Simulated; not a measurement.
# FeBa11O12, PBE +U: a self-consistent calculation at fixed positions

Program: an electronic-structure code (development build), plane waves with its own PAW datasets. The cell is a crystal's, with a point defect. It was generated, and needn't be a real material.

## Input

Lengths are in Å, energies in eV and positions fractional. Keys for the starting density, mixing and convergence are left out.

```yaml
crystal:
  lattice:
    - [0.0, 5.5735392, 5.5735392]
    - [5.5735392, 0.0, 5.5735392]
    - [8.36030881, 8.36030881, 0.0]
  atoms:
    - { symbol: Fe, position: [0.0, 0.0, 0.0], spin: 4.0 }
    - { symbol: Ba, position: [0.0, 0.0, 0.333333333] }
    - { symbol: Ba, position: [0.0, 0.0, 0.666666667] }
    - { symbol: Ba, position: [0.0, 0.5, 0.0] }
    - { symbol: Ba, position: [0.0, 0.5, 0.333333333] }
    - { symbol: Ba, position: [0.0, 0.5, 0.666666667] }
    - { symbol: Ba, position: [0.5, 0.0, 0.0] }
    - { symbol: Ba, position: [0.5, 0.0, 0.333333333] }
    - { symbol: Ba, position: [0.5, 0.0, 0.666666667] }
    - { symbol: Ba, position: [0.5, 0.5, 0.0] }
    - { symbol: Ba, position: [0.5, 0.5, 0.333333333] }
    - { symbol: Ba, position: [0.5, 0.5, 0.666666667] }
    - { symbol: O, position: [0.25, 0.25, 0.166666667] }
    - { symbol: O, position: [0.25, 0.25, 0.5] }
    - { symbol: O, position: [0.25, 0.25, 0.833333333] }
    - { symbol: O, position: [0.25, 0.75, 0.166666667] }
    - { symbol: O, position: [0.25, 0.75, 0.5] }
    - { symbol: O, position: [0.25, 0.75, 0.833333333] }
    - { symbol: O, position: [0.75, 0.25, 0.166666667] }
    - { symbol: O, position: [0.75, 0.25, 0.5] }
    - { symbol: O, position: [0.75, 0.25, 0.833333333] }
    - { symbol: O, position: [0.75, 0.75, 0.166666667] }
    - { symbol: O, position: [0.75, 0.75, 0.5] }
    - { symbol: O, position: [0.75, 0.75, 0.833333333] }
kpoints:
  mp_grid: { grid: [3, 3, 2], shift: [0.0, 0.0, 0.5] }
magnetization:
  spin_polarized: true
scf:
  occupations: { method: fermi_dirac, width: 0.076 }
hamiltonian:
  pseudopotentials: { kind: paw }
  xc: pbe
  hubbard:
    projectors: all-electron-ortho-atomic
    sites: [{ species: Fe, l: d, u_eff: 6.59 }]
basis:
  ecutwfc: 420
```

## Result

- Free energy: -76758.5034 eV per cell, -3198.2710 eV per atom (its zero depends on the PAW datasets)
- Energy extrapolated to zero smearing: -76758.5034 eV per cell
- Valence electrons: 198
- k-points at the start of the run: 6
- Spin: collinear
- Total spin moment of the cell: about 4.0 μB

Electrons near each atom are the smooth valence density's integral over a sphere (radii in Å: Fe 1.40, Ba 1.40, O 0.95). The spheres may overlap, only waves up to 11 Å⁻¹ are summed, and the values aren't ionic charges. The spin moments are the program's own, from other spheres that don't overlap.

| Atom | Electrons | Spin moment, μB |
|---|---|---|
| Fe 1 | 14.40 | 3.85 |
| Ba 2 | 7.41 | 0.00 |
| Ba 3 | 7.41 | 0.00 |
| Ba 4 | 7.40 | 0.00 |
| Ba 5 | 7.41 | 0.00 |
| Ba 6 | 7.41 | 0.00 |
| Ba 7 | 7.40 | 0.00 |
| Ba 8 | 7.41 | 0.00 |
| Ba 9 | 7.41 | 0.00 |
| Ba 10 | 7.40 | 0.00 |
| Ba 11 | 7.40 | 0.00 |
| Ba 12 | 7.40 | 0.00 |
| O 13 | 5.57 | 0.00 |
| O 14 | 5.57 | 0.00 |
| O 15 | 5.53 | -0.01 |
| O 16 | 5.53 | 0.00 |
| O 17 | 5.57 | 0.00 |
| O 18 | 5.53 | 0.00 |
| O 19 | 5.53 | 0.00 |
| O 20 | 5.57 | 0.00 |
| O 21 | 5.53 | 0.00 |
| O 22 | 5.53 | -0.01 |
| O 23 | 5.57 | 0.00 |
| O 24 | 5.57 | 0.00 |

Eigenvalues of the Hubbard occupation matrices (spin up; spin down):

- Fe 1 3d: 1.00 1.00 1.00 1.00 1.00; 0.01 0.01 0.04 0.05 1.00

Long-wave Fourier components of the smooth valence density, as its integral over the cell times exp(-iG·r), in electrons:

| h k l | d, Å | Re | Im |
|---|---|---|---|
| 0 0 1 | 9.654 | 6.46 | 0.00 |
| 1 1 1 | 6.826 | 6.79 | 0.00 |
| 0 1 1 | 6.436 | 6.82 | 0.00 |
| 1 0 1 | 6.436 | 6.82 | 0.00 |
| 0 1 0 | 6.436 | 6.90 | 0.00 |
| 1 0 0 | 6.436 | 6.90 | 0.00 |
| 1 1 2 | 5.574 | 7.06 | 0.00 |
| 1 1 0 | 5.574 | 6.90 | 0.00 |
| 0 0 2 | 4.827 | 7.29 | 0.00 |
| 0 1 2 | 4.683 | 7.16 | 0.00 |
| 1 0 2 | 4.683 | 7.16 | 0.00 |
| 0 1 -1 | 4.683 | 7.29 | 0.00 |
| 1 0 -1 | 4.683 | 7.29 | 0.00 |
| 1 1 3 | 3.941 | 7.44 | 0.00 |

This state isn't known to be the ground state.
